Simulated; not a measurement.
# Lu2Cl2O4H4, r2SCAN: a self-consistent calculation at fixed positions

Program: an electronic-structure code (development build), plane waves with its own PAW datasets. The cell is disordered. It was generated, and needn't be a real material.

## Input

Lengths are in Å, energies in eV and positions fractional. Keys for the starting density, mixing and convergence are left out.

```yaml
crystal:
  lattice:
    - [5.285493, 0.102443, 0.373263]
    - [-0.901851, 4.974764, 0.005354]
    - [-0.079664, 0.542468, 5.756827]
  atoms:
    - { symbol: Lu, position: [0.290094, 0.521277, 0.376664] }
    - { symbol: Lu, position: [0.796797, 0.730095, 0.731443] }
    - { symbol: Cl, position: [0.876037, 0.290916, 0.089102] }
    - { symbol: Cl, position: [0.221013, 0.039953, 0.1168] }
    - { symbol: O, position: [0.596364, 0.936201, 0.106996] }
    - { symbol: O, position: [0.139568, 0.184258, 0.775501] }
    - { symbol: H, position: [0.614959, 0.212565, 0.335708] }
    - { symbol: H, position: [0.962974, 0.677068, 0.125474] }
    - { symbol: O, position: [0.512003, 0.134105, 0.799643] }
    - { symbol: O, position: [0.281849, 0.754188, 0.87956] }
    - { symbol: H, position: [0.827904, 0.219111, 0.777116] }
    - { symbol: H, position: [0.819584, 0.533236, 0.335407] }
kpoints:
  mp_grid: { grid: [4, 4, 3], shift: [0.5, 0.5, 0.5] }
magnetization:
  spin_polarized: false
scf:
  occupations: { method: fermi_dirac }
  lower_state_search: "off"
hamiltonian:
  pseudopotentials: { kind: paw }
  xc: r2scan
basis:
  ecutwfc: 500
```

## Result

- Free energy: -33975.3131 eV per cell, -2831.2761 eV per atom (its zero depends on the PAW datasets)
- Energy extrapolated to zero smearing: -33975.2117 eV per cell
- Valence electrons: 92
- k-points at the start of the run: 24
- Spin: not polarised

Electrons near each atom are the smooth valence density's integral over a sphere (radii in Å: Lu 1.40, Cl 1.28, O 0.95, H 0.66). The spheres may overlap, only waves up to 11 Å⁻¹ are summed, and the values aren't ionic charges.

| Atom | Electrons |
|---|---|
| Lu 1 | 22.53 |
| Lu 2 | 22.49 |
| Cl 3 | 6.27 |
| Cl 4 | 6.27 |
| O 5 | 5.44 |
| O 6 | 5.44 |
| H 7 | 0.49 |
| H 8 | 0.51 |
| O 9 | 5.36 |
| O 10 | 5.41 |
| H 11 | 0.51 |
| H 12 | 0.57 |

Long-wave Fourier components of the smooth valence density, as its integral over the cell times exp(-iG·r), in electrons:

| h k l | d, Å | Re | Im |
|---|---|---|---|
| 0 0 1 | 5.740 | 1.78 | 9.44 |
| 1 0 0 | 5.218 | -0.84 | -5.68 |
| 0 1 0 | 4.963 | -9.63 | 15.0 |
| 1 0 1 | 4.013 | -21.9 | 15.5 |
| 0 1 1 | 3.970 | 7.68 | 7.36 |
| 1 -1 0 | 3.936 | 10.1 | 11.1 |
| 1 0 -1 | 3.725 | 24.8 | 1.33 |
| 0 1 -1 | 3.571 | 33.5 | -15.7 |
| 1 1 0 | 3.332 | -14.3 | 12.3 |
| 1 -1 -1 | 3.290 | -30.6 | -24.8 |
| 1 -1 1 | 3.204 | 9.75 | 5.66 |
| 1 1 1 | 3.043 | 3.85 | -35.9 |
| 0 0 2 | 2.870 | -21.9 | 11.4 |
| 1 1 -1 | 2.743 | -9.21 | 4.10 |

This state isn't known to be the ground state.
